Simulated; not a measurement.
# Sb3RuHf2, a composed functional: a self-consistent calculation at fixed positions

Program: an electronic-structure code (development build), plane waves with its own PAW datasets. The cell is a known structure type with other elements put in, at an estimated volume. It was generated, and needn't be a real material.

## Input

Lengths are in Å, energies in eV and positions fractional. Keys for the starting density, mixing and convergence are left out.

```yaml
crystal:
  lattice:
    - [3.88156183, 0.0, 0.0]
    - [0.0, 3.88156183, 0.0]
    - [0.0, 0.0, 8.50695178]
  atoms:
    - { symbol: Sb, position: [0.5, 0.5, 0.0] }
    - { symbol: Ru, position: [0.0, 0.0, 0.0], spin: 2.0 }
    - { symbol: Hf, position: [0.0, 0.5, 0.734] }
    - { symbol: Hf, position: [0.5, 0.0, 0.266] }
    - { symbol: Sb, position: [0.0, 0.5, 0.382] }
    - { symbol: Sb, position: [0.5, 0.0, 0.618] }
kpoints:
  mp_grid: { grid: [5, 5, 2], shift: [0, 0, 0] }
magnetization:
  spin_polarized: true
scf:
  occupations: { method: fermi_dirac }
hamiltonian:
  pseudopotentials: { kind: paw }
  xc:
    exchange: pbe
    correlation: pbe
    exx: { coeff: 0.102, omega: 0.134 }
basis:
  ecutwfc: 420
```

## Result

- Free energy: -56782.6941 eV per cell, -9463.7823 eV per atom (its zero depends on the PAW datasets)
- Energy extrapolated to zero smearing: -56782.6353 eV per cell
- Valence electrons: 113
- k-points at the start of the run: 12
- Spin: collinear, with every site's spin moment under 0.01 μB

Electrons near each atom are the smooth valence density's integral over a sphere (radii in Å: Sb 1.40, Ru 1.40, Hf 1.40). The spheres may overlap, only waves up to 11 Å⁻¹ are summed, and the values aren't ionic charges.

| Atom | Electrons |
|---|---|
| Sb 1 | 13.36 |
| Ru 2 | 15.17 |
| Hf 3 | 23.97 |
| Hf 4 | 23.97 |
| Sb 5 | 13.30 |
| Sb 6 | 13.30 |

Long-wave Fourier components of the smooth valence density, as its integral over the cell times exp(-iG·r), in electrons:

| h k l | d, Å | Re | Im |
|---|---|---|---|
| 0 0 1 | 8.507 | 3.44 | 0.00 |
| 0 0 2 | 4.253 | -15.3 | 0.00 |
| 0 1 0 | 3.882 | 1.12 | 0.00 |
| 1 0 0 | 3.882 | 1.12 | 0.00 |
| 0 1 1 | 3.531 | 1.03 | -24.4 |
| 0 1 -1 | 3.531 | 1.03 | 24.4 |
| 1 0 1 | 3.531 | 1.03 | 24.4 |
| 1 0 -1 | 3.531 | 1.03 | -24.4 |
| 0 1 2 | 2.867 | 0.73 | -10.4 |
| 0 1 -2 | 2.867 | 0.73 | 10.4 |
| 1 0 2 | 2.867 | 0.73 | 10.4 |
| 1 0 -2 | 2.867 | 0.73 | -10.4 |
| 0 0 3 | 2.836 | 37.8 | 0.00 |
| 1 1 0 | 2.745 | -31.8 | 0.00 |

This state isn't known to be the ground state.
